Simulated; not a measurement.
# RbGdAl2, PBEsol: a self-consistent calculation at fixed positions

Program: an electronic-structure code (development build), plane waves with its own PAW datasets. The cell is a known structure type with other elements put in, at an estimated volume. It was generated, and needn't be a real material.

## Input

Lengths are in Å, energies in eV and positions fractional. Keys for the starting density, mixing and convergence are left out.

```yaml
crystal:
  lattice:
    - [3.9759053, 0.0, 0.0]
    - [-1.98795265, 3.44324604, 0.0]
    - [-1.98795265, 1.14775239, 7.39880266]
  atoms:
    - { symbol: Rb, position: [0.0, 0.0, 0.0] }
    - { symbol: Gd, position: [0.5, 0.5, 0.5], spin: 7, spin_axis: [1.0, 0.0, 0.0] }
    - { symbol: Al, position: [0.2324, 0.7676, 0.6972] }
    - { symbol: Al, position: [0.7676, 0.2324, 0.3028] }
kpoints:
  mp_grid: { grid: [5, 5, 3], shift: [0.5, 0.5, 0.5] }
magnetization:
  noncollinear: true
  spin_orbit: false
  spin_spiral: { q: [0.25, 0.0, 0.0] }
scf:
  occupations: { method: fermi_dirac }
hamiltonian:
  pseudopotentials: { kind: paw }
  xc: pbesol
basis:
  ecutwfc: 420
```

## Result

- Free energy: -13490.8461 eV per cell, -3372.7115 eV per atom (its zero depends on the PAW datasets)
- Energy extrapolated to zero smearing: -13490.7920 eV per cell
- Valence electrons: 33
- k-points at the start of the run: 38
- Spin: spinor wavefunctions

Electrons near each atom are the smooth valence density's integral over a sphere (radii in Å: Rb 1.40, Gd 1.40, Al 1.40). The spheres may overlap, only waves up to 11 Å⁻¹ are summed, and the values aren't ionic charges. The spin moments are the program's own, under a smooth weight round each atom that overlaps its neighbours', so an atom can show some of a neighbour's spin and they needn't add up to the total. Each is in the spiral's frame at its atom.

| Atom | Electrons | Spin moment (x, y, z), μB |
|---|---|---|
| Rb 1 | 7.56 | 0.00, 0.00, 0.00 |
| Gd 2 | 16.09 | 6.84, 0.00, 0.00 |
| Al 3 | 2.09 | 0.08, 0.00, 0.00 |
| Al 4 | 2.09 | 0.08, 0.00, 0.00 |

Long-wave Fourier components of the smooth valence density, as its integral over the cell times exp(-iG·r), in electrons:

| h k l | d, Å | Re | Im |
|---|---|---|---|
| 0 0 1 | 7.399 | -10.1 | 0.00 |
| 0 0 2 | 3.699 | 15.8 | 0.00 |
| 0 1 0 | 3.402 | -6.47 | 0.00 |
| 1 0 0 | 3.402 | -6.46 | 0.00 |
| 1 -1 -1 | 3.402 | -6.46 | 0.00 |
| 0 1 1 | 3.289 | 14.5 | 0.00 |
| 1 0 -1 | 3.289 | 14.5 | 0.00 |
| 1 -1 0 | 3.289 | 14.5 | 0.00 |
| 0 1 -1 | 2.926 | 14.8 | 0.00 |
| 1 0 1 | 2.926 | 14.8 | 0.00 |
| 1 -1 -2 | 2.926 | 14.8 | 0.00 |
| 0 1 2 | 2.721 | -5.49 | 0.00 |
| 1 0 -2 | 2.721 | -5.48 | 0.00 |
| 1 -1 1 | 2.721 | -5.49 | 0.00 |

This state isn't known to be the ground state.
